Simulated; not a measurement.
# Cr6Ge2, r2SCAN: a self-consistent calculation at fixed positions

Program: an electronic-structure code (development build), plane waves with its own PAW datasets. The cell is a known structure type with other elements put in, then strained and with its atoms displaced. It was generated, and needn't be a real material.

## Input

Lengths are in Å, energies in eV and positions fractional. Keys for the starting density, mixing and convergence are left out.

```yaml
crystal:
  lattice:
    - [4.715087, 0.007001, 0.000527]
    - [0.007001, 4.690323, 0.016986]
    - [0.000527, 0.016986, 4.726021]
  atoms:
    - { symbol: Cr, position: [0.245679, 0.992123, 0.503317] }
    - { symbol: Cr, position: [0.498461, 0.743411, 0.001748] }
    - { symbol: Cr, position: [0.758125, 0.999554, 0.507021] }
    - { symbol: Cr, position: [0.503555, 0.258967, 0.011099] }
    - { symbol: Cr, position: [0.9946, 0.492791, 0.745868] }
    - { symbol: Cr, position: [0.017782, 0.496446, 0.235252] }
    - { symbol: Ge, position: [0.986804, 0.002593, 0.995798] }
    - { symbol: Ge, position: [0.491115, 0.49411, 0.506484] }
kpoints:
  mp_grid: { grid: [4, 4, 4], shift: [0.0, 0.5, 0.5] }
magnetization:
  spin_polarized: false
scf:
  occupations: { method: fermi_dirac }
  lower_state_search: "off"
hamiltonian:
  pseudopotentials: { kind: paw }
  xc: r2scan
basis:
  ecutwfc: 500
```

## Result

- Free energy: -28900.6158 eV per cell, -3612.5770 eV per atom (its zero depends on the PAW datasets)
- Energy extrapolated to zero smearing: -28900.5064 eV per cell
- Valence electrons: 112
- k-points at the start of the run: 32
- Spin: not polarised

Electrons near each atom are the smooth valence density's integral over a sphere (radii in Å: Cr 1.40, Ge 1.40). The spheres may overlap, only waves up to 11 Å⁻¹ are summed, and the values aren't ionic charges.

| Atom | Electrons |
|---|---|
| Cr 1 | 13.68 |
| Cr 2 | 13.67 |
| Cr 3 | 13.68 |
| Cr 4 | 13.71 |
| Cr 5 | 13.71 |
| Cr 6 | 13.68 |
| Ge 7 | 13.44 |
| Ge 8 | 13.43 |

Long-wave Fourier components of the smooth valence density, as its integral over the cell times exp(-iG·r), in electrons:

| h k l | d, Å | Re | Im |
|---|---|---|---|
| 0 0 1 | 4.726 | 0.77 | 0.66 |
| 1 0 0 | 4.715 | 0.83 | -0.46 |
| 0 1 0 | 4.690 | -1.14 | -0.80 |
| 0 1 1 | 3.341 | -1.64 | 0.23 |
| 1 0 1 | 3.338 | -1.45 | 2.26 |
| 1 0 -1 | 3.337 | 1.93 | 0.66 |
| 1 1 0 | 3.330 | 3.00 | 1.75 |
| 1 -1 0 | 3.320 | 1.44 | 2.67 |
| 0 1 -1 | 3.317 | -0.92 | -0.82 |
| 1 1 1 | 2.729 | 1.22 | 0.36 |
| 1 -1 -1 | 2.723 | -0.64 | 0.39 |
| 1 1 -1 | 2.716 | -2.26 | -0.74 |
| 1 -1 1 | 2.711 | 0.00 | 1.37 |
| 0 0 2 | 2.363 | 32.2 | -4.35 |

This state isn't known to be the ground state.
